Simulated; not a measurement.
# Ti6Ge12, PBE: a self-consistent calculation at fixed positions

Program: an electronic-structure code (development build), plane waves with its own PAW datasets. The cell is a slab in vacuum. It was generated, and needn't be a real material.

## Input

Lengths are in Å, energies in eV and positions fractional. Keys for the starting density, mixing and convergence are left out.

```yaml
crystal:
  lattice:
    - [5.017929, 0.0, 0.0]
    - [2.728078, -4.296883, 0.0]
    - [0.0, 0.0, 20.064507]
  atoms:
    - { symbol: Ti, position: [0.307295, 0.702842, 0.132669] }
    - { symbol: Ti, position: [0.818356, 0.206043, 0.336052] }
    - { symbol: Ti, position: [0.28952, 0.751994, 0.554578] }
    - { symbol: Ti, position: [0.782436, 0.700403, 0.023198] }
    - { symbol: Ti, position: [0.276578, 0.205897, 0.228079] }
    - { symbol: Ti, position: [0.82919, 0.719408, 0.443467] }
    - { symbol: Ge, position: [0.785129, 0.196181, 0.051247] }
    - { symbol: Ge, position: [0.277412, 0.729058, 0.265001] }
    - { symbol: Ge, position: [0.788149, 0.249806, 0.486507] }
    - { symbol: Ge, position: [0.766736, 0.228014, 0.192608] }
    - { symbol: Ge, position: [0.319093, 0.710589, 0.414268] }
    - { symbol: Ge, position: [0.821847, 0.235343, 0.625922] }
    - { symbol: Ge, position: [0.277526, 0.231521, 0.094324] }
    - { symbol: Ge, position: [0.798179, 0.733343, 0.303425] }
    - { symbol: Ge, position: [0.340764, 0.21417, 0.522773] }
    - { symbol: Ge, position: [0.778604, 0.735569, 0.166755] }
    - { symbol: Ge, position: [0.310073, 0.234506, 0.372342] }
    - { symbol: Ge, position: [0.825975, 0.751571, 0.596703] }
kpoints:
  mp_grid: { grid: [4, 4, 1], shift: [0.5, 0.0, 0.0] }
magnetization:
  spin_polarized: false
scf:
  occupations: { method: fermi_dirac }
  lower_state_search: "off"
hamiltonian:
  pseudopotentials: { kind: paw }
  xc: pbe
basis:
  ecutwfc: 420
```

## Result

- Free energy: -66539.5462 eV per cell, -3696.6415 eV per atom (its zero depends on the PAW datasets)
- Energy extrapolated to zero smearing: -66539.3385 eV per cell
- Valence electrons: 240
- k-points at the start of the run: 8
- Spin: not polarised

Electrons near each atom are the smooth valence density's integral over a sphere (radii in Å: Ti 1.40, Ge 1.40). The spheres may overlap, only waves up to 11 Å⁻¹ are summed, and the values aren't ionic charges.

| Atom | Electrons |
|---|---|
| Ti 1 | 11.11 |
| Ti 2 | 11.04 |
| Ti 3 | 11.00 |
| Ti 4 | 10.71 |
| Ti 5 | 11.15 |
| Ti 6 | 11.00 |
| Ge 7 | 13.03 |
| Ge 8 | 13.20 |
| Ge 9 | 13.13 |
| Ge 10 | 13.23 |
| Ge 11 | 13.15 |
| Ge 12 | 12.83 |
| Ge 13 | 13.15 |
| Ge 14 | 13.17 |
| Ge 15 | 13.05 |
| Ge 16 | 13.26 |
| Ge 17 | 13.11 |
| Ge 18 | 12.96 |

Long-wave Fourier components of the smooth valence density, as its integral over the cell times exp(-iG·r), in electrons:

| h k l | d, Å | Re | Im |
|---|---|---|---|
| 0 0 1 | 20.064 | -46.6 | -95.0 |
| 0 0 2 | 10.032 | 22.7 | -40.0 |
| 0 0 3 | 6.688 | -9.85 | 2.02 |
| 0 0 4 | 5.016 | -9.25 | -21.2 |
| 1 1 0 | 4.428 | 1.79 | 5.17 |
| 1 1 1 | 4.324 | -5.29 | 2.12 |
| 1 1 -1 | 4.324 | -10.9 | -7.04 |
| 0 1 0 | 4.297 | 2.99 | -4.41 |
| 1 0 0 | 4.236 | 5.97 | 21.6 |
| 0 1 1 | 4.202 | 2.39 | -2.48 |
| 0 1 -1 | 4.202 | -3.20 | -3.11 |
| 1 0 1 | 4.145 | -8.56 | 10.8 |
| 1 0 -1 | 4.145 | 7.28 | 0.73 |
| 1 1 2 | 4.051 | -3.09 | -1.11 |

This state isn't known to be the ground state.
